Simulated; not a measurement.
# Ca2As2Cu2, a composed functional: a self-consistent calculation at fixed positions

Program: an electronic-structure code (development build), plane waves with its own PAW datasets. The cell is a known structure type with other elements put in, then strained and with its atoms displaced. It was generated, and needn't be a real material.

## Input

Lengths are in Å, energies in eV and positions fractional. Keys for the starting density, mixing and convergence are left out.

```yaml
crystal:
  lattice:
    - [4.285681, -0.064738, 0.071147]
    - [-2.198905, 3.826172, -0.057846]
    - [0.13021, -0.047068, 7.936634]
  atoms:
    - { symbol: Ca, position: [0.024038, 0.999081, 0.009852] }
    - { symbol: Ca, position: [0.002979, 0.011534, 0.508641] }
    - { symbol: As, position: [0.361862, 0.69148, 0.757653] }
    - { symbol: As, position: [0.693643, 0.306177, 0.259364] }
    - { symbol: Cu, position: [0.404378, 0.679824, 0.24439] }
    - { symbol: Cu, position: [0.645044, 0.308812, 0.76206] }
kpoints:
  mp_grid: { grid: [5, 5, 3], shift: [0.5, 0.5, 0.5] }
magnetization:
  spin_polarized: false
scf:
  occupations: { method: fermi_dirac }
  lower_state_search: "off"
hamiltonian:
  pseudopotentials: { kind: paw }
  xc: { exchange: rpw86, correlation: pbe }
basis:
  ecutwfc: 420
```

## Result

- Free energy: -26760.2691 eV per cell, -4460.0449 eV per atom (its zero depends on the PAW datasets)
- Energy extrapolated to zero smearing: -26760.2659 eV per cell
- Valence electrons: 88
- k-points at the start of the run: 38
- Spin: not polarised

Electrons near each atom are the smooth valence density's integral over a sphere (radii in Å: Ca 1.40, As 1.40, Cu 1.40). The spheres may overlap, only waves up to 11 Å⁻¹ are summed, and the values aren't ionic charges.

| Atom | Electrons |
|---|---|
| Ca 1 | 8.45 |
| Ca 2 | 8.42 |
| As 3 | 14.19 |
| As 4 | 14.17 |
| Cu 5 | 18.56 |
| Cu 6 | 18.56 |

Long-wave Fourier components of the smooth valence density, as the integral over the cell of the density times exp(-iG·r), in electrons:

| h k l | d, Å | Re | Im |
|---|---|---|---|
| 0 0 1 | 7.933 | 1.87 | -0.10 |
| 0 0 2 | 3.966 | -42.0 | 2.22 |
| 0 1 0 | 3.792 | -7.47 | -0.96 |
| 1 -1 0 | 3.777 | -12.0 | 4.06 |
| 1 0 0 | 3.683 | -21.1 | 4.47 |
| 1 -1 1 | 3.457 | 11.0 | -3.34 |
| 0 1 -1 | 3.436 | -8.32 | 0.18 |
| 0 1 1 | 3.407 | 7.14 | 1.81 |
| 1 0 1 | 3.370 | -3.59 | -1.24 |
| 1 -1 -1 | 3.366 | -12.0 | 1.56 |
| 1 0 -1 | 3.312 | 1.00 | -1.16 |
| 1 -1 2 | 2.784 | 34.2 | -8.11 |
| 0 1 -2 | 2.756 | 24.9 | 2.22 |
| 1 0 2 | 2.730 | 36.7 | -8.15 |

This state isn't known to be the ground state.
